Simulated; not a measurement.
# Pd2LaAs3, a composed functional: a self-consistent calculation at fixed positions

Program: an electronic-structure code (development build), plane waves with its own PAW datasets. The cell is a known structure type with other elements put in, then strained and with its atoms displaced. It was generated, and needn't be a real material.

## Input

Lengths are in Å, energies in eV and positions fractional. Keys for the starting density, mixing and convergence are left out.

```yaml
crystal:
  lattice:
    - [5.864077, -0.064913, 0.113552]
    - [-2.988255, 5.243632, -0.051971]
    - [0.087134, 0.004258, 4.600998]
  atoms:
    - { symbol: Pd, position: [0.306108, 0.649683, 0.003848] }
    - { symbol: Pd, position: [0.648948, 0.333926, 0.011523] }
    - { symbol: La, position: [0.011985, 0.993461, 0.98366] }
    - { symbol: As, position: [0.490987, 0.007457, 0.498218] }
    - { symbol: As, position: [0.505444, 0.514086, 0.514833] }
    - { symbol: As, position: [0.006842, 0.476412, 0.502128] }
kpoints:
  mp_grid: { grid: [2, 2, 3], shift: [0, 0, 0] }
magnetization:
  spin_polarized: false
scf:
  occupations: { method: fermi_dirac }
hamiltonian:
  pseudopotentials: { kind: paw }
  xc: { exchange: pbe, correlation: pbe, exx: { coeff: 0.234 } }
basis:
  ecutwfc: 420
```

## Result

The hybrid ran on the mesh above. Its free energy and density were then corrected to a 4×4×4 mesh, by adding the change that a PBE run showed between the two meshes.

- Free energy: -34776.5791 eV per cell, -5796.0965 eV per atom (its zero depends on the PAW datasets)
- Valence electrons: 92
- k-points at the start of the run: 8
- Spin: not polarised

Electrons near each atom are the smooth valence density's integral over a sphere (radii in Å: Pd 1.40, La 1.40, As 1.40). The spheres may overlap, only waves up to 11 Å⁻¹ are summed, and the values aren't ionic charges.

| Atom | Electrons |
|---|---|
| Pd 1 | 17.20 |
| Pd 2 | 17.17 |
| La 3 | 7.95 |
| As 4 | 13.77 |
| As 5 | 13.79 |
| As 6 | 13.80 |

Long-wave Fourier components of the smooth valence density, as its integral over the cell times exp(-iG·r), in electrons:

| h k l | d, Å | Re | Im |
|---|---|---|---|
| 0 1 0 | 5.210 | -22.3 | -1.94 |
| 1 -1 0 | 5.156 | -20.0 | -0.38 |
| 1 0 0 | 5.061 | -20.0 | -3.45 |
| 0 0 1 | 4.598 | -0.73 | 0.43 |
| 1 -1 1 | 3.489 | 2.55 | -1.18 |
| 1 0 1 | 3.463 | 3.96 | -1.01 |
| 0 1 1 | 3.452 | 0.66 | 0.54 |
| 0 1 -1 | 3.443 | 1.95 | 0.74 |
| 1 -1 -1 | 3.378 | 3.63 | -5.14 |
| 1 0 -1 | 3.347 | 2.81 | -1.79 |
| 1 -2 0 | 3.017 | 16.7 | -5.98 |
| 1 1 0 | 2.960 | 16.3 | 1.95 |
| 2 -1 0 | 2.930 | 16.1 | 8.20 |
| 0 2 0 | 2.605 | 21.2 | -0.42 |

This state isn't known to be the ground state.
